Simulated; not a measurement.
# Ru2F4, a composed functional: a self-consistent calculation at fixed positions

Program: an electronic-structure code (development build), plane waves with its own PAW datasets. The cell is a known structure type with other elements put in, at an estimated volume. It was generated, and needn't be a real material.

## Input

Lengths are in Å, energies in eV and positions fractional. Keys for the starting density, mixing and convergence are left out.

```yaml
crystal:
  lattice:
    - [4.76759667, 0.0, 0.0]
    - [0.0, 4.76759667, 0.0]
    - [0.0, 0.0, 3.16117546]
  atoms:
    - { symbol: Ru, position: [0.0, 0.0, 0.0] }
    - { symbol: Ru, position: [0.5, 0.5, 0.5] }
    - { symbol: F, position: [0.302, 0.302, 0.0] }
    - { symbol: F, position: [0.198, 0.802, 0.5] }
    - { symbol: F, position: [0.698, 0.698, 0.0] }
    - { symbol: F, position: [0.802, 0.198, 0.5] }
kpoints:
  mp_grid: { grid: [4, 4, 6], shift: [0.0, 0.0, 0.5] }
magnetization:
  spin_polarized: false
scf:
  occupations: { method: methfessel_paxton, width: 0.0451 }
  lower_state_search: "off"
hamiltonian:
  pseudopotentials: { kind: paw }
  xc: { exchange: slater, correlation: vwn5 }
basis:
  ecutwfc: 420
```

## Result

- Free energy: -14686.9854 eV per cell, -2447.8309 eV per atom (its zero depends on the PAW datasets)
- Energy extrapolated to zero smearing: -14686.9857 eV per cell
- Valence electrons: 60
- k-points at the start of the run: 18
- Spin: not polarised

Electrons near each atom are the smooth valence density's integral over a sphere (radii in Å: Ru 1.40, F 0.96). The spheres may overlap, only waves up to 11 Å⁻¹ are summed, and the values aren't ionic charges.

| Atom | Electrons |
|---|---|
| Ru 1 | 15.31 |
| Ru 2 | 15.31 |
| F 3 | 6.73 |
| F 4 | 6.73 |
| F 5 | 6.73 |
| F 6 | 6.73 |

Long-wave Fourier components of the smooth valence density, as its integral over the cell times exp(-iG·r), in electrons:

| h k l | d, Å | Re | Im |
|---|---|---|---|
| 1 1 0 | 3.371 | 23.4 | 0.00 |
| 1 -1 0 | 3.371 | 23.4 | 0.00 |
| 0 1 1 | 2.635 | 10.6 | 0.00 |
| 0 1 -1 | 2.635 | 10.6 | 0.00 |
| 1 0 1 | 2.635 | 10.6 | 0.00 |
| 1 0 -1 | 2.635 | 10.6 | 0.00 |
| 0 2 0 | 2.384 | 0.47 | 0.00 |
| 2 0 0 | 2.384 | 0.47 | 0.00 |
| 1 1 1 | 2.306 | -16.1 | 0.00 |
| 1 1 -1 | 2.306 | -16.1 | 0.00 |
| 1 -1 1 | 2.306 | 16.1 | 0.00 |
| 1 -1 -1 | 2.306 | 16.1 | 0.00 |
| 1 2 0 | 2.132 | 9.63 | 0.00 |
| 1 -2 0 | 2.132 | -9.63 | 0.00 |

This state isn't known to be the ground state.
